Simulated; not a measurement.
# Li4Cu2Ir4, PBE: a self-consistent calculation at fixed positions

Program: an electronic-structure code (development build), plane waves with its own PAW datasets. The cell is disordered. It was generated, and needn't be a real material.

## Input

Lengths are in Å, energies in eV and positions fractional. Keys for the starting density, mixing and convergence are left out.

```yaml
crystal:
  lattice:
    - [4.519194, -0.440394, -0.31894]
    - [0.012204, 5.146876, -0.817197]
    - [-1.013244, -0.611671, 5.710163]
  atoms:
    - { symbol: Li, position: [0.733384, 0.7815, 0.268286] }
    - { symbol: Li, position: [0.200483, 0.777223, 0.972434] }
    - { symbol: Li, position: [0.904416, 0.178978, 0.567808] }
    - { symbol: Li, position: [0.7275, 0.864399, 0.733647] }
    - { symbol: Cu, position: [0.483113, 0.394502, 0.585173] }
    - { symbol: Cu, position: [0.804176, 0.449448, 0.963144] }
    - { symbol: Ir, position: [0.051567, 0.606787, 0.540762] }
    - { symbol: Ir, position: [0.28585, 0.322482, 0.946318] }
    - { symbol: Ir, position: [0.327718, 0.928486, 0.409096] }
    - { symbol: Ir, position: [0.969047, 0.134829, 0.166796] }
kpoints:
  mp_grid: { grid: [4, 4, 4], shift: [0.0, 0.5, 0.5] }
magnetization:
  spin_polarized: false
scf:
  occupations: { method: fermi_dirac }
  lower_state_search: "off"
hamiltonian:
  pseudopotentials: { kind: paw }
  xc: pbe
basis:
  ecutwfc: 420
```

## Result

- Free energy: -61804.2938 eV per cell, -6180.4294 eV per atom (its zero depends on the PAW datasets)
- Energy extrapolated to zero smearing: -61804.1448 eV per cell
- Valence electrons: 118
- k-points at the start of the run: 32
- Spin: not polarised

Electrons near each atom are the smooth valence density's integral over a sphere (radii in Å: Li 1.40, Cu 1.40, Ir 1.40). The spheres may overlap, only waves up to 11 Å⁻¹ are summed, and the values aren't ionic charges.

| Atom | Electrons |
|---|---|
| Li 1 | 3.91 |
| Li 2 | 3.78 |
| Li 3 | 3.90 |
| Li 4 | 3.42 |
| Cu 5 | 19.05 |
| Cu 6 | 19.18 |
| Ir 7 | 16.13 |
| Ir 8 | 16.01 |
| Ir 9 | 16.23 |
| Ir 10 | 16.23 |

Long-wave Fourier components of the smooth valence density, as its integral over the cell times exp(-iG·r), in electrons:

| h k l | d, Å | Re | Im |
|---|---|---|---|
| 0 0 1 | 5.438 | -3.61 | 2.55 |
| 0 1 0 | 4.978 | -21.4 | -19.5 |
| 1 0 0 | 4.378 | 7.29 | -8.36 |
| 0 1 -1 | 4.340 | -9.72 | 5.96 |
| 1 0 -1 | 3.953 | 16.6 | 26.7 |
| 1 -1 0 | 3.565 | 1.82 | -15.4 |
| 0 1 1 | 3.240 | -1.47 | -39.7 |
| 1 1 -1 | 3.209 | 11.7 | -14.6 |
| 1 1 0 | 3.066 | 4.54 | -5.28 |
| 1 0 1 | 3.043 | 12.5 | 3.94 |
| 1 -1 -1 | 2.994 | -3.10 | 3.21 |
| 1 -1 1 | 2.969 | 15.6 | 11.2 |
| 0 1 -2 | 2.737 | -17.5 | -13.1 |
| 0 0 2 | 2.719 | 32.3 | -5.05 |

This state isn't known to be the ground state.
